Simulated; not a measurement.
# GeMnF6, a composed functional: a self-consistent calculation at fixed positions

Program: an electronic-structure code (development build), plane waves with its own PAW datasets. The cell is a known structure type with other elements put in, at an estimated volume. It was generated, and needn't be a real material.

## Input

Lengths are in Å, energies in eV and positions fractional. Keys for the starting density, mixing and convergence are left out.

```yaml
crystal:
  lattice:
    - [2.629989, 4.555267, 0.0]
    - [-2.629989, 4.555267, 0.0]
    - [0.0, -3.036845, 4.581334]
  atoms:
    - { symbol: Ge, position: [0.0, 0.0, 0.0] }
    - { symbol: Mn, position: [0.5, 0.5, 0.5] }
    - { symbol: F, position: [0.421, 0.809, 0.249] }
    - { symbol: F, position: [0.019, 0.421, 0.249] }
    - { symbol: F, position: [0.809, 0.019, 0.249] }
    - { symbol: F, position: [0.579, 0.191, 0.751] }
    - { symbol: F, position: [0.981, 0.579, 0.751] }
    - { symbol: F, position: [0.191, 0.981, 0.751] }
kpoints:
  mp_grid: { grid: [3, 3, 2], shift: [0, 0, 0] }
magnetization:
  spin_polarized: false
scf:
  occupations: { method: fermi_dirac, width: 0.1026 }
hamiltonian:
  pseudopotentials: { kind: paw }
  xc:
    exchange: pbe
    correlation: pbe
    exx: { coeff: 0.447, omega: 0.293 }
total_charge: 2
basis:
  ecutwfc: 420
```

## Result

The hybrid ran on the mesh above. Its free energy and density were then corrected to a 4×4×4 mesh, by adding the change that a PBE run showed between the two meshes.

- Free energy: -13038.0919 eV per cell, -1629.7615 eV per atom (its zero depends on the PAW datasets)
- Valence electrons: 69
- k-points at the start of the run: 10
- Spin: not polarised

Electrons near each atom are the smooth valence density's integral over a sphere (radii in Å: Ge 1.40, Mn 1.40, F 0.96). The spheres may overlap, only waves up to 11 Å⁻¹ are summed, and the values aren't ionic charges.

| Atom | Electrons |
|---|---|
| Ge 1 | 12.80 |
| Mn 2 | 12.80 |
| F 3 | 6.57 |
| F 4 | 6.57 |
| F 5 | 6.57 |
| F 6 | 6.57 |
| F 7 | 6.57 |
| F 8 | 6.57 |

Long-wave Fourier components of the smooth valence density, as its integral over the cell times exp(-iG·r), in electrons:

| h k l | d, Å | Re | Im |
|---|---|---|---|
| 0 0 1 | 4.581 | -0.51 | 0.00 |
| 0 1 0 | 4.324 | 5.24 | 0.00 |
| 1 0 0 | 4.324 | 5.22 | 0.00 |
| 1 1 -1 | 4.324 | 5.23 | 0.00 |
| 1 1 0 | 3.797 | 17.2 | 0.00 |
| 0 1 -1 | 3.797 | 17.2 | 0.00 |
| 1 0 -1 | 3.797 | 17.2 | 0.00 |
| 0 1 1 | 2.743 | 21.8 | 0.00 |
| 1 0 1 | 2.743 | 21.8 | 0.00 |
| 1 1 -2 | 2.743 | 21.8 | 0.00 |
| 1 2 -1 | 2.630 | 4.52 | 0.00 |
| 2 1 -1 | 2.630 | 4.51 | 0.00 |
| 1 -1 0 | 2.630 | 4.52 | 0.00 |
| 0 1 -2 | 2.353 | -4.92 | 0.00 |

This state isn't known to be the ground state.
